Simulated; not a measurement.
# CoGa2, PBE0: a self-consistent calculation at fixed positions

Program: an electronic-structure code (development build), plane waves with its own PAW datasets. The cell is a known structure type with other elements put in, then strained and with its atoms displaced. It was generated, and needn't be a real material.

## Input

Lengths are in Å, energies in eV and positions fractional. Keys for the starting density, mixing and convergence are left out.

```yaml
crystal:
  lattice:
    - [3.254885, -0.034992, -0.037841]
    - [-1.657746, 2.897459, 0.038674]
    - [-1.69917, 1.014627, 5.317389]
  atoms:
    - { symbol: Co, position: [0.888473, 0.91652, 0.97783], spin: 3.0 }
    - { symbol: Ga, position: [0.569032, 0.482766, 0.705052], spin: 0.0 }
    - { symbol: Ga, position: [0.394859, 0.510146, 0.215244], spin: 0.0 }
kpoints:
  mp_grid: { grid: [6, 6, 4], shift: [0, 0, 0] }
magnetization:
  spin_polarized: true
scf:
  occupations: { method: fermi_dirac, width: 0.0195 }
hamiltonian:
  pseudopotentials: { kind: paw }
  xc: pbe0
basis:
  ecutwfc: 420
```

## Result

- Free energy: -12689.6494 eV per cell, -4229.8831 eV per atom (its zero depends on the PAW datasets)
- Energy extrapolated to zero smearing: -12689.6493 eV per cell
- Valence electrons: 43
- k-points at the start of the run: 76
- Spin: collinear
- Total spin moment of the cell: about 1.4 μB

Electrons near each atom are the smooth valence density's integral over a sphere (radii in Å: Co 1.39, Ga 1.40). The spheres may overlap, only waves up to 11 Å⁻¹ are summed, and the values aren't ionic charges. The spin moments are the program's own, from other spheres that don't overlap.

| Atom | Electrons | Spin moment, μB |
|---|---|---|
| Co 1 | 17.19 | 1.45 |
| Ga 2 | 12.21 | -0.01 |
| Ga 3 | 12.39 | -0.01 |

Long-wave Fourier components of the smooth valence density, as its integral over the cell times exp(-iG·r), in electrons:

| h k l | d, Å | Re | Im |
|---|---|---|---|
| 0 0 1 | 5.290 | 14.4 | 1.93 |
| 1 -1 -1 | 2.827 | 1.60 | 2.18 |
| 0 1 0 | 2.826 | -6.85 | 5.81 |
| 1 0 0 | 2.758 | -5.44 | 6.19 |
| 0 1 1 | 2.718 | 11.3 | 7.96 |
| 1 -1 0 | 2.667 | 25.3 | 3.33 |
| 1 0 -1 | 2.658 | 19.1 | 5.07 |
| 0 0 2 | 2.645 | -3.45 | -4.85 |
| 1 -1 -2 | 2.350 | -0.21 | 3.67 |
| 0 1 -1 | 2.316 | 9.11 | 4.27 |
| 1 0 1 | 2.278 | 0.02 | 5.24 |
| 0 1 2 | 2.147 | 19.5 | 14.4 |
| 1 0 -2 | 2.117 | 20.0 | -0.43 |
| 1 -1 1 | 2.096 | 17.2 | 5.82 |

This state isn't known to be the ground state.
